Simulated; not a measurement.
# Eu4Zn4P6, PBE: a self-consistent calculation at fixed positions

Program: an electronic-structure code (development build), plane waves with its own PAW datasets. The cell is strained, with displaced atoms. It was generated, and needn't be a real material.

## Input

Lengths are in Å, energies in eV and positions fractional. Keys for the starting density, mixing and convergence are left out.

```yaml
crystal:
  lattice:
    - [-0.039616, 4.170959, 0.163869]
    - [7.753234, -2.160606, -0.407721]
    - [-0.554221, 1.726409, -9.038758]
  atoms:
    - { symbol: Eu, position: [0.23489, 0.886809, 0.328996] }
    - { symbol: Eu, position: [0.706248, 0.116722, 0.670932] }
    - { symbol: Eu, position: [0.365532, 0.735122, 0.94933] }
    - { symbol: Eu, position: [0.603655, 0.243945, 0.05512] }
    - { symbol: Zn, position: [0.057671, 0.775558, 0.674795] }
    - { symbol: Zn, position: [0.918078, 0.235396, 0.300418] }
    - { symbol: Zn, position: [0.349228, 0.491717, 0.688751] }
    - { symbol: Zn, position: [0.595848, 0.57025, 0.360179] }
    - { symbol: P, position: [0.078063, 0.045754, 0.889884] }
    - { symbol: P, position: [0.952557, 0.961895, 0.136564] }
    - { symbol: P, position: [0.136973, 0.512958, 0.190539] }
    - { symbol: P, position: [0.889869, 0.484544, 0.797865] }
    - { symbol: P, position: [0.415784, 0.232875, 0.431381] }
    - { symbol: P, position: [0.639076, 0.799297, 0.551131] }
kpoints:
  mp_grid: { grid: [5, 3, 2], shift: [0.0, 0.5, 0.5] }
magnetization:
  spin_polarized: false
scf:
  occupations: { method: fermi_dirac }
  lower_state_search: "off"
hamiltonian:
  pseudopotentials: { kind: paw }
  xc: pbe
basis:
  ecutwfc: 420
```

## Result

- Free energy: -52859.4040 eV per cell, -3775.6717 eV per atom (its zero depends on the PAW datasets)
- Energy extrapolated to zero smearing: -52857.7440 eV per cell
- Valence electrons: 146
- k-points at the start of the run: 15
- Spin: not polarised

Electrons near each atom are the smooth valence density's integral over a sphere (radii in Å: Eu 1.40, Zn 1.40, P 1.39). The spheres may overlap, only waves up to 11 Å⁻¹ are summed, and the values aren't ionic charges.

| Atom | Electrons |
|---|---|
| Eu 1 | 14.92 |
| Eu 2 | 14.80 |
| Eu 3 | 14.77 |
| Eu 4 | 14.78 |
| Zn 5 | 11.41 |
| Zn 6 | 11.53 |
| Zn 7 | 11.52 |
| Zn 8 | 11.15 |
| P 9 | 4.52 |
| P 10 | 4.69 |
| P 11 | 4.51 |
| P 12 | 4.84 |
| P 13 | 4.57 |
| P 14 | 4.70 |

Long-wave Fourier components of the smooth valence density, as its integral over the cell times exp(-iG·r), in electrons:

| h k l | d, Å | Re | Im |
|---|---|---|---|
| 0 0 1 | 9.114 | -4.58 | -0.24 |
| 0 1 0 | 7.738 | 5.08 | 3.33 |
| 0 1 -1 | 5.951 | 8.40 | -1.23 |
| 0 1 1 | 5.848 | -9.49 | -7.25 |
| 0 0 2 | 4.557 | -17.3 | 0.28 |
| 1 -1 0 | 4.006 | -19.3 | 1.16 |
| 1 0 0 | 3.970 | -10.5 | -3.27 |
| 0 1 -2 | 3.958 | 15.1 | 5.69 |
| 0 1 2 | 3.897 | -11.0 | -1.09 |
| 1 -1 1 | 3.887 | -22.0 | -2.22 |
| 0 2 0 | 3.869 | -17.6 | -7.36 |
| 1 0 1 | 3.840 | -5.60 | -5.15 |
| 0 2 -1 | 3.584 | -23.0 | -5.41 |
| 0 2 1 | 3.539 | -4.34 | 4.22 |

This state isn't known to be the ground state.
